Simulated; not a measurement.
# SnSb, a composed functional: a self-consistent calculation at fixed positions

Program: an electronic-structure code (development build), plane waves with its own PAW datasets. The cell is a known structure type with other elements put in, at an estimated volume, with no exact symmetry. It was generated, and needn't be a real material.

## Input

Lengths are in Å, energies in eV and positions fractional. Keys for the starting density, mixing and convergence are left out.

```yaml
crystal:
  lattice:
    - [-0.10108281, 3.01613407, 3.05355073]
    - [2.97930869, -0.02765793, 2.98012585]
    - [2.98366855, 2.94706905, -0.03201879]
  atoms:
    - { symbol: Sn, position: [0.004563, 0.006933, 0.001199] }
    - { symbol: Sb, position: [0.507821, 0.513271, 0.492143] }
kpoints:
  mp_grid: { grid: [5, 5, 5], shift: [0.0, 0.0, 0.0] }
magnetization:
  spin_polarized: false
scf:
  occupations: { method: tetrahedron }
  lower_state_search: "off"
hamiltonian:
  pseudopotentials: { kind: paw }
  xc: { exchange: rpbe, correlation: pbe }
basis:
  ecutwfc: 420
```

## Result

- Free energy: -12525.8338 eV per cell, -6262.9169 eV per atom (its zero depends on the PAW datasets)
- Valence electrons: 29
- k-points at the start of the run: 63
- Spin: not polarised

Electrons near each atom are the smooth valence density's integral over a sphere (radii in Å: Sn 1.40, Sb 1.40). The spheres may overlap, only waves up to 11 Å⁻¹ are summed, and the values aren't ionic charges.

| Atom | Electrons |
|---|---|
| Sn 1 | 12.18 |
| Sb 2 | 13.14 |

Long-wave Fourier components of the smooth valence density, as its integral over the cell times exp(-iG·r), in electrons:

| h k l | d, Å | Re | Im |
|---|---|---|---|
| 1 0 0 | 3.581 | -0.83 | 0.23 |
| 0 0 1 | 3.473 | -0.81 | -0.56 |
| 0 1 0 | 3.467 | -0.79 | 0.43 |
| 1 1 1 | 3.425 | -0.81 | 0.10 |
| 1 1 0 | 3.031 | 17.0 | -1.77 |
| 0 1 1 | 3.030 | 17.1 | -0.72 |
| 1 0 1 | 2.994 | 16.9 | -0.29 |
| 1 0 -1 | 2.181 | 12.2 | -0.76 |
| 1 -1 0 | 2.164 | 12.2 | 0.30 |
| 2 1 1 | 2.144 | 11.9 | -1.45 |
| 0 1 -1 | 2.117 | 11.8 | -1.02 |
| 1 2 1 | 2.107 | 11.6 | -1.71 |
| 1 1 2 | 2.096 | 11.7 | -0.69 |
| 1 -1 -1 | 1.861 | -0.60 | 0.19 |

This state isn't known to be the ground state.
